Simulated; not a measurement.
# H4O4Pb4Br4, a composed functional: a self-consistent calculation at fixed positions

Program: an electronic-structure code (development build), plane waves with its own PAW datasets. The cell is disordered. It was generated, and needn't be a real material.

## Input

Lengths are in Å, energies in eV and positions fractional. Keys for the starting density, mixing and convergence are left out.

```yaml
crystal:
  lattice:
    - [6.528106, 0.46731, 1.03601]
    - [0.489657, 6.571156, 0.487735]
    - [-0.097934, -0.433417, 7.088122]
  atoms:
    - { symbol: H, position: [0.598202, 0.804472, 0.676254] }
    - { symbol: H, position: [0.040588, 0.148775, 0.928949] }
    - { symbol: H, position: [0.558933, 0.16464, 0.481436] }
    - { symbol: H, position: [0.39823, 0.909615, 0.576637] }
    - { symbol: O, position: [0.946886, 0.290139, 0.66143] }
    - { symbol: O, position: [0.381099, 0.356445, 0.757002] }
    - { symbol: O, position: [0.614919, 0.598927, 0.864068] }
    - { symbol: O, position: [0.267501, 0.184455, 0.55065] }
    - { symbol: Pb, position: [0.008929, 0.528588, 0.951932] }
    - { symbol: Pb, position: [0.131386, 0.578315, 0.380585] }
    - { symbol: Pb, position: [0.999508, 0.122594, 0.300909] }
    - { symbol: Pb, position: [0.654417, 0.207387, 0.997775] }
    - { symbol: Br, position: [0.054254, 0.910728, 0.695529] }
    - { symbol: Br, position: [0.330773, 0.88529, 0.991259] }
    - { symbol: Br, position: [0.650096, 0.483357, 0.512346] }
    - { symbol: Br, position: [0.635699, 0.86549, 0.303459] }
kpoints:
  mp_grid: { grid: [3, 3, 3], shift: [0.5, 0.5, 0.5] }
magnetization:
  spin_polarized: false
scf:
  occupations: { method: cold, width: 0.0105 }
  lower_state_search: "off"
hamiltonian:
  pseudopotentials: { kind: paw }
  xc: { exchange: r2scan, correlation: pbe }
basis:
  ecutwfc: 500
```

## Result

- Free energy: -61163.0855 eV per cell, -3822.6928 eV per atom (its zero depends on the PAW datasets)
- Energy extrapolated to zero smearing: -61163.0853 eV per cell
- Valence electrons: 112
- k-points at the start of the run: 14
- Spin: not polarised

Electrons near each atom are the smooth valence density's integral over a sphere (radii in Å: H 0.66, O 0.95, Pb 1.40, Br 1.40). The spheres may overlap, only waves up to 11 Å⁻¹ are summed, and the values aren't ionic charges.

| Atom | Electrons |
|---|---|
| H 1 | 0.43 |
| H 2 | 0.52 |
| H 3 | 0.40 |
| H 4 | 0.43 |
| O 5 | 5.38 |
| O 6 | 5.30 |
| O 7 | 5.35 |
| O 8 | 5.30 |
| Pb 9 | 11.75 |
| Pb 10 | 11.72 |
| Pb 11 | 11.81 |
| Pb 12 | 11.73 |
| Br 13 | 6.04 |
| Br 14 | 6.01 |
| Br 15 | 5.92 |
| Br 16 | 6.05 |

Long-wave Fourier components of the smooth valence density, as its integral over the cell times exp(-iG·r), in electrons:

| h k l | d, Å | Re | Im |
|---|---|---|---|
| 0 0 1 | 7.034 | 1.43 | 3.25 |
| 0 1 0 | 6.528 | -8.32 | -13.3 |
| 1 0 0 | 6.484 | 15.3 | -1.30 |
| 1 0 1 | 5.133 | -6.10 | 2.73 |
| 1 1 0 | 5.003 | 1.10 | -2.40 |
| 0 1 -1 | 4.808 | -5.70 | 10.5 |
| 0 1 1 | 4.762 | 2.45 | -8.90 |
| 1 0 -1 | 4.470 | -7.83 | 18.4 |
| 1 1 1 | 4.282 | 4.32 | 3.51 |
| 1 -1 0 | 4.281 | -8.43 | 2.34 |
| 1 1 -1 | 3.898 | -2.24 | 4.22 |
| 1 -1 1 | 3.826 | -4.25 | 0.65 |
| 0 0 2 | 3.517 | 8.20 | 16.2 |
| 1 -1 -1 | 3.508 | -28.0 | -12.0 |

This state isn't known to be the ground state.
